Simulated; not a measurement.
# Hf2Si4, a composed functional: a self-consistent calculation at fixed positions

Program: an electronic-structure code (development build), plane waves with its own PAW datasets. The cell is a known structure type with other elements put in, then strained and with its atoms displaced. It was generated, and needn't be a real material.

## Input

Lengths are in Å, energies in eV and positions fractional. Keys for the starting density, mixing and convergence are left out.

```yaml
crystal:
  lattice:
    - [3.78766, 0.027696, -0.003734]
    - [1.839374, -7.200712, 0.104151]
    - [0.003699, 0.053416, -3.65078]
  atoms:
    - { symbol: Hf, position: [0.110733, 0.799901, 0.744564] }
    - { symbol: Hf, position: [0.892818, 0.189599, 0.304557] }
    - { symbol: Si, position: [0.815234, 0.469905, 0.783613] }
    - { symbol: Si, position: [0.290686, 0.477407, 0.235142] }
    - { symbol: Si, position: [0.380565, 0.147022, 0.721851] }
    - { symbol: Si, position: [0.576043, 0.84596, 0.269096] }
kpoints:
  mp_grid: { grid: [5, 3, 5], shift: [0.0, 0.0, 0.0] }
magnetization:
  spin_polarized: false
scf:
  occupations: { method: tetrahedron }
  lower_state_search: "off"
hamiltonian:
  pseudopotentials: { kind: paw }
  xc: { exchange: slater, correlation: lda }
basis:
  ecutwfc: 420
```

## Result

- Free energy: -33390.5801 eV per cell, -5565.0967 eV per atom (its zero depends on the PAW datasets)
- Valence electrons: 68
- k-points at the start of the run: 38
- Spin: not polarised

Electrons near each atom are the smooth valence density's integral over a sphere (radii in Å: Hf 1.40, Si 1.40). The spheres may overlap, only waves up to 11 Å⁻¹ are summed, and the values aren't ionic charges.

| Atom | Electrons |
|---|---|
| Hf 1 | 24.15 |
| Hf 2 | 24.38 |
| Si 3 | 3.46 |
| Si 4 | 3.41 |
| Si 5 | 3.63 |
| Si 6 | 3.50 |

Long-wave Fourier components of the smooth valence density, as its integral over the cell times exp(-iG·r), in electrons:

| h k l | d, Å | Re | Im |
|---|---|---|---|
| 0 1 0 | 7.212 | 13.7 | -0.46 |
| 1 0 0 | 3.677 | 27.8 | -0.77 |
| 1 1 0 | 3.650 | 30.2 | 0.18 |
| 0 0 1 | 3.650 | -7.33 | 1.04 |
| 0 2 0 | 3.606 | -27.8 | -0.92 |
| 0 1 -1 | 3.296 | 28.2 | 5.86 |
| 0 1 1 | 3.219 | -34.2 | 4.47 |
| 1 -1 0 | 2.997 | -11.8 | 0.61 |
| 1 2 0 | 2.954 | -7.18 | -0.55 |
| 0 2 -1 | 2.603 | 22.7 | 5.37 |
| 1 0 1 | 2.602 | 14.4 | -1.82 |
| 1 1 -1 | 2.588 | 9.85 | 2.17 |
| 1 0 -1 | 2.578 | -22.9 | -3.77 |
| 1 1 1 | 2.573 | -19.5 | 2.41 |

This state isn't known to be the ground state.
